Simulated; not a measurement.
# Tm4SO4, PBE: a self-consistent calculation at fixed positions

Program: an electronic-structure code (development build), plane waves with its own PAW datasets. The cell is a crystal's, with a point defect. It was generated, and needn't be a real material.

## Input

Lengths are in Å, energies in eV and positions fractional. Keys for the starting density, mixing and convergence are left out.

```yaml
crystal:
  lattice:
    - [5.667192, 3.283155, 0.007845]
    - [-1.888244, 3.281734, -0.001921]
    - [1.897984, 3.283492, 6.588994]
  atoms:
    - { symbol: Tm, position: [0.035685, 0.342697, 0.276565] }
    - { symbol: Tm, position: [0.522585, 0.882003, 0.283454] }
    - { symbol: Tm, position: [0.479178, 0.136136, 0.715197] }
    - { symbol: Tm, position: [0.971896, 0.64111, 0.726155] }
    - { symbol: S, position: [0.496589, 0.499437, 0.004833] }
    - { symbol: O, position: [0.355352, 0.687853, 0.632973] }
    - { symbol: O, position: [0.852139, 0.194675, 0.632023] }
    - { symbol: O, position: [0.142149, 0.8244, 0.370903] }
    - { symbol: O, position: [0.642569, 0.329022, 0.372289] }
kpoints:
  mp_grid: { grid: [3, 5, 3], shift: [0.0, 0.0, 0.5] }
magnetization:
  spin_polarized: false
scf:
  occupations: { method: fermi_dirac }
  lower_state_search: "off"
hamiltonian:
  pseudopotentials: { kind: paw }
  xc: pbe
basis:
  ecutwfc: 420
```

## Result

- Free energy: -54832.0276 eV per cell, -6092.4475 eV per atom (its zero depends on the PAW datasets)
- Energy extrapolated to zero smearing: -54831.2132 eV per cell
- Valence electrons: 122
- k-points at the start of the run: 23
- Spin: not polarised

Electrons near each atom are the smooth valence density's integral over a sphere (radii in Å: Tm 1.40, S 1.32, O 0.95). The spheres may overlap, only waves up to 11 Å⁻¹ are summed, and the values aren't ionic charges.

| Atom | Electrons |
|---|---|
| Tm 1 | 20.97 |
| Tm 2 | 20.96 |
| Tm 3 | 20.99 |
| Tm 4 | 20.94 |
| S 5 | 5.40 |
| O 6 | 5.69 |
| O 7 | 5.68 |
| O 8 | 5.70 |
| O 9 | 5.68 |

Long-wave Fourier components of the smooth valence density, as its integral over the cell times exp(-iG·r), in electrons:

| h k l | d, Å | Re | Im |
|---|---|---|---|
| 0 0 1 | 6.586 | -26.0 | 0.06 |
| 1 0 1 | 5.870 | -5.43 | 0.27 |
| 1 0 0 | 5.859 | -5.66 | -0.75 |
| 1 0 2 | 3.651 | -4.50 | 1.67 |
| 1 0 -1 | 3.643 | 0.58 | -0.24 |
| 0 1 0 | 3.640 | -0.31 | -2.44 |
| 0 1 1 | 3.638 | -8.55 | -1.96 |
| 0 0 2 | 3.293 | -60.0 | 0.12 |
| 1 1 1 | 3.282 | -38.8 | 1.05 |
| 2 0 1 | 3.275 | -40.5 | 1.00 |
| 1 -1 0 | 3.274 | -39.3 | -0.56 |
| 1 1 2 | 2.938 | 55.8 | -1.06 |
| 1 1 0 | 2.937 | -27.5 | 0.21 |
| 2 0 2 | 2.935 | -26.9 | 1.51 |

This state isn't known to be the ground state.
